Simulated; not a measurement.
# CoSrLi2S4, r2SCAN: a self-consistent calculation at fixed positions

Program: an electronic-structure code (development build), plane waves with its own PAW datasets. The cell is a known structure type with other elements put in, at an estimated volume. It was generated, and needn't be a real material.

## Input

Lengths are in Å, energies in eV and positions fractional. Keys for the starting density, mixing and convergence are left out.

```yaml
crystal:
  lattice:
    - [-3.27454079, 3.27454079, 3.89364998]
    - [3.27454079, -3.27454079, 3.89364998]
    - [3.27454079, 3.27454079, -3.89364998]
  atoms:
    - { symbol: Co, position: [0.0, 0.0, 0.0] }
    - { symbol: Sr, position: [0.5, 0.5, 0.0] }
    - { symbol: Li, position: [0.25, 0.75, 0.5] }
    - { symbol: Li, position: [0.75, 0.25, 0.5] }
    - { symbol: S, position: [0.03526, 0.03526, 0.4132] }
    - { symbol: S, position: [0.96474, 0.37794, 0.0] }
    - { symbol: S, position: [0.62206, 0.62206, 0.5868] }
    - { symbol: S, position: [0.37794, 0.96474, 0.0] }
kpoints:
  mp_grid: { grid: [4, 4, 4], shift: [0.5, 0.5, 0.5] }
magnetization:
  spin_polarized: true
scf:
  occupations: { method: fermi_dirac }
hamiltonian:
  pseudopotentials: { kind: paw }
  xc: r2scan
basis:
  ecutwfc: 500
```

## Result

- Free energy: -12728.9810 eV per cell, -1591.1226 eV per atom (its zero depends on the PAW datasets)
- Energy extrapolated to zero smearing: -12728.9585 eV per cell
- Valence electrons: 57
- k-points at the start of the run: 11
- Spin: collinear
- Total spin moment of the cell: about 4.9 μB

Electrons near each atom are the smooth valence density's integral over a sphere (radii in Å: Co 1.39, Sr 1.40, Li 1.40, S 1.32). The spheres may overlap, only waves up to 11 Å⁻¹ are summed, and the values aren't ionic charges. The spin moments are the program's own, from other spheres that don't overlap.

| Atom | Electrons | Spin moment, μB |
|---|---|---|
| Co 1 | 16.27 | 2.78 |
| Sr 2 | 7.97 | 0.02 |
| Li 3 | 2.86 | 0.02 |
| Li 4 | 2.86 | 0.02 |
| S 5 | 5.31 | 0.32 |
| S 6 | 5.31 | 0.32 |
| S 7 | 5.31 | 0.32 |
| S 8 | 5.31 | 0.32 |

Long-wave Fourier components of the smooth valence density, as its integral over the cell times exp(-iG·r), in electrons:

| h k l | d, Å | Re | Im |
|---|---|---|---|
| 1 0 0 | 5.012 | 10.1 | 0.00 |
| 0 1 0 | 5.012 | 10.1 | 0.00 |
| 0 1 -1 | 5.012 | 10.1 | 0.00 |
| 1 0 -1 | 5.012 | 10.1 | 0.00 |
| 0 0 1 | 4.631 | 18.1 | 0.00 |
| 1 -1 0 | 4.631 | 18.1 | 0.00 |
| 1 1 -1 | 3.894 | 7.22 | 0.00 |
| 1 -1 1 | 3.275 | 11.3 | 0.00 |
| 1 -1 -1 | 3.275 | 11.3 | 0.00 |
| 0 2 -1 | 2.980 | 20.2 | 8.16 |
| 1 1 0 | 2.980 | 20.2 | -8.16 |
| 1 1 -2 | 2.980 | 20.2 | -8.16 |
| 2 0 -1 | 2.980 | 20.2 | 8.16 |
| 0 1 1 | 2.741 | 6.66 | -3.96 |

This state isn't known to be the ground state.
